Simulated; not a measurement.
# Pt3S4Cs2, PBE: a self-consistent calculation at fixed positions

Program: an electronic-structure code (development build), plane waves with its own PAW datasets. The cell is a crystal's, with a point defect. It was generated, and needn't be a real material.

## Input

Lengths are in Å, energies in eV and positions fractional. Keys for the starting density, mixing and convergence are left out.

```yaml
crystal:
  lattice:
    - [-5.378768, -0.000281, 3.16738]
    - [5.377393, -0.001321, 3.165043]
    - [-0.001339, 6.733079, 3.164507]
  atoms:
    - { symbol: Pt, position: [0.01558, 0.022927, 5.0e-05] }
    - { symbol: S, position: [0.73662, 0.055776, 0.216103] }
    - { symbol: Pt, position: [0.265767, 0.950465, 0.768134] }
    - { symbol: S, position: [0.94831, 0.341927, 0.760757] }
    - { symbol: S, position: [0.056692, 0.737263, 0.210076] }
    - { symbol: S, position: [0.012379, 0.526468, 0.959873] }
    - { symbol: Pt, position: [0.480849, 0.984054, 0.00155] }
    - { symbol: Cs, position: [0.675777, 0.675118, 0.672007] }
    - { symbol: Cs, position: [0.286052, 0.312741, 0.342494] }
kpoints:
  mp_grid: { grid: [4, 4, 3], shift: [0.0, 0.0, 0.0] }
magnetization:
  spin_polarized: false
scf:
  occupations: { method: fermi_dirac, width: 0.0568 }
  lower_state_search: "off"
hamiltonian:
  pseudopotentials: { kind: paw }
  xc: pbe
basis:
  ecutwfc: 420
```

## Result

- Free energy: -52519.7579 eV per cell, -5835.5287 eV per atom (its zero depends on the PAW datasets)
- Energy extrapolated to zero smearing: -52519.7575 eV per cell
- Valence electrons: 96
- k-points at the start of the run: 26
- Spin: not polarised

Electrons near each atom are the smooth valence density's integral over a sphere (radii in Å: Pt 1.40, S 1.32, Cs 1.40). The spheres may overlap, only waves up to 11 Å⁻¹ are summed, and the values aren't ionic charges.

| Atom | Electrons |
|---|---|
| Pt 1 | 17.36 |
| S 2 | 5.48 |
| Pt 3 | 17.39 |
| S 4 | 5.49 |
| S 5 | 5.60 |
| S 6 | 5.68 |
| Pt 7 | 17.20 |
| Cs 8 | 6.70 |
| Cs 9 | 6.70 |

Long-wave Fourier components of the smooth valence density, as the integral over the cell of the density times exp(-iG·r), in electrons:

| h k l | d, Å | Re | Im |
|---|---|---|---|
| 0 0 1 | 6.734 | 34.7 | 12.6 |
| 1 -1 0 | 5.378 | -6.12 | -10.1 |
| 1 0 0 | 5.059 | 7.13 | -14.6 |
| 1 0 1 | 5.058 | 14.2 | -4.90 |
| 0 1 0 | 5.058 | 35.9 | 3.70 |
| 0 1 1 | 5.056 | 22.8 | 7.78 |
| 1 -1 1 | 4.203 | 0.70 | -7.65 |
| 1 -1 -1 | 4.202 | -21.2 | 3.93 |
| 1 0 -1 | 3.468 | -2.01 | -2.69 |
| 0 1 -1 | 3.467 | 29.7 | -4.72 |
| 1 0 2 | 3.467 | 9.62 | 6.72 |
| 0 1 2 | 3.466 | 17.1 | -3.57 |
| 0 0 2 | 3.367 | 2.76 | 2.00 |
| 1 1 1 | 3.166 | 23.0 | -4.45 |

This state isn't known to be the ground state.
